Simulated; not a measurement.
# Be3Se6, PBE: a self-consistent calculation at fixed positions

Program: an electronic-structure code (development build), plane waves with its own PAW datasets. The cell is a slab in vacuum. It was generated, and needn't be a real material.

## Input

Lengths are in Å, energies in eV and positions fractional. Keys for the starting density, mixing and convergence are left out.

```yaml
crystal:
  lattice:
    - [6.159476, 0.0, 0.0]
    - [0.169653, -6.676496, 0.0]
    - [0.0, 0.0, 14.904673]
  atoms:
    - { symbol: Be, position: [0.606136, 0.006223, 0.070915] }
    - { symbol: Be, position: [0.805307, 0.335978, 0.245907] }
    - { symbol: Be, position: [0.117499, 0.662437, 0.058834] }
    - { symbol: Se, position: [0.655848, 0.516368, 0.309192] }
    - { symbol: Se, position: [0.824414, 0.839491, 0.051425] }
    - { symbol: Se, position: [0.033379, 0.171342, 0.312407] }
    - { symbol: Se, position: [0.037954, 0.521156, 0.178674] }
    - { symbol: Se, position: [0.332819, 0.844594, 0.093347] }
    - { symbol: Se, position: [0.645709, 0.173648, 0.156512] }
kpoints:
  mp_grid: { grid: [3, 3, 1], shift: [0.5, 0.0, 0.0] }
magnetization:
  spin_polarized: false
scf:
  occupations: { method: fermi_dirac }
  lower_state_search: "off"
hamiltonian:
  pseudopotentials: { kind: paw }
  xc: pbe
basis:
  ecutwfc: 420
```

## Result

- Free energy: -33085.6241 eV per cell, -3676.1805 eV per atom (its zero depends on the PAW datasets)
- Energy extrapolated to zero smearing: -33085.4604 eV per cell
- Valence electrons: 102
- k-points at the start of the run: 5
- Spin: not polarised

Electrons near each atom are the smooth valence density's integral over a sphere (radii in Å: Be 1.31, Se 1.40). The spheres may overlap, only waves up to 11 Å⁻¹ are summed, and the values aren't ionic charges.

| Atom | Electrons |
|---|---|
| Be 1 | 4.15 |
| Be 2 | 3.68 |
| Be 3 | 2.57 |
| Se 4 | 14.96 |
| Se 5 | 15.19 |
| Se 6 | 14.77 |
| Se 7 | 14.92 |
| Se 8 | 15.16 |
| Se 9 | 15.30 |

Long-wave Fourier components of the smooth valence density, as its integral over the cell times exp(-iG·r), in electrons:

| h k l | d, Å | Re | Im |
|---|---|---|---|
| 0 0 1 | 14.905 | 35.2 | -73.5 |
| 0 0 2 | 7.452 | -18.4 | -29.9 |
| 0 1 0 | 6.676 | 0.66 | 2.00 |
| 1 0 0 | 6.157 | 10.9 | 18.7 |
| 0 1 1 | 6.093 | 5.16 | 28.4 |
| 0 1 -1 | 6.093 | 24.4 | 12.7 |
| 1 0 1 | 5.691 | 12.0 | -5.69 |
| 1 0 -1 | 5.691 | -14.3 | 12.5 |
| 0 1 2 | 4.973 | 36.9 | 14.6 |
| 0 1 -2 | 4.973 | 5.52 | 38.3 |
| 0 0 3 | 4.968 | 3.95 | -14.1 |
| 1 0 2 | 4.747 | -8.54 | -0.31 |
| 1 0 -2 | 4.747 | -5.31 | -8.78 |
| 1 1 0 | 4.585 | 2.39 | -7.36 |

This state isn't known to be the ground state.
